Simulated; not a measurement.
# NaSn2P2, Hartree-Fock: a self-consistent calculation at fixed positions

Program: an electronic-structure code (development build), plane waves with its own PAW datasets. The cell is a known structure type with other elements put in, then strained and with its atoms displaced. It was generated, and needn't be a real material.

## Input

Lengths are in Å, energies in eV and positions fractional. Keys for the starting density, mixing and convergence are left out.

```yaml
crystal:
  lattice:
    - [3.910571, 0.037014, -0.066395]
    - [-1.92323, 3.381968, 0.014899]
    - [-2.096975, 1.06649, 9.097725]
  atoms:
    - { symbol: Na, position: [0.978928, 0.987765, 0.999857] }
    - { symbol: Sn, position: [0.160738, 0.749245, 0.622277] }
    - { symbol: Sn, position: [0.756725, 0.210413, 0.368037] }
    - { symbol: P, position: [0.414238, 0.586254, 0.23233] }
    - { symbol: P, position: [0.547057, 0.373908, 0.786371] }
kpoints:
  mp_grid: { grid: [4, 4, 1], shift: [0, 0, 0] }
magnetization:
  spin_polarized: false
scf:
  occupations: { method: methfessel_paxton, width: 0.0158 }
hamiltonian:
  pseudopotentials: { kind: paw }
  xc: hf
basis:
  ecutwfc: 420
```

## Result

The hybrid ran on the mesh above. Its free energy and density were then corrected to a 5×5×2 mesh, by adding the change that a PBE run showed between the two meshes.

- Free energy: -14891.5034 eV per cell, -2978.3007 eV per atom (its zero depends on the PAW datasets)
- Valence electrons: 47
- k-points at the start of the run: 10
- Spin: not polarised

Electrons near each atom are the smooth valence density's integral over a sphere (radii in Å: Na 1.40, Sn 1.40, P 1.39). The spheres may overlap, only waves up to 11 Å⁻¹ are summed, and the values aren't ionic charges.

| Atom | Electrons |
|---|---|
| Na 1 | 8.21 |
| Sn 2 | 12.08 |
| Sn 3 | 12.21 |
| P 4 | 4.60 |
| P 5 | 4.44 |

Long-wave Fourier components of the smooth valence density, as its integral over the cell times exp(-iG·r), in electrons:

| h k l | d, Å | Re | Im |
|---|---|---|---|
| 0 0 1 | 9.066 | -7.99 | -0.56 |
| 0 0 2 | 4.533 | 0.91 | 0.71 |
| 0 1 0 | 3.378 | 5.44 | 0.37 |
| 1 0 0 | 3.375 | 7.87 | 1.77 |
| 1 -1 -1 | 3.346 | 9.25 | 0.80 |
| 1 0 -1 | 3.341 | -7.43 | -2.50 |
| 0 1 1 | 3.290 | -4.78 | -1.44 |
| 1 -1 0 | 3.245 | -6.75 | -1.67 |
| 0 1 -1 | 3.054 | 14.2 | 0.97 |
| 1 -1 -2 | 3.042 | 11.0 | 0.56 |
| 0 0 3 | 3.022 | 16.8 | 1.35 |
| 1 0 1 | 3.011 | 12.0 | 2.97 |
| 1 0 -2 | 2.939 | 24.7 | 4.62 |
| 0 1 2 | 2.870 | 24.7 | 3.42 |

This state isn't known to be the ground state.
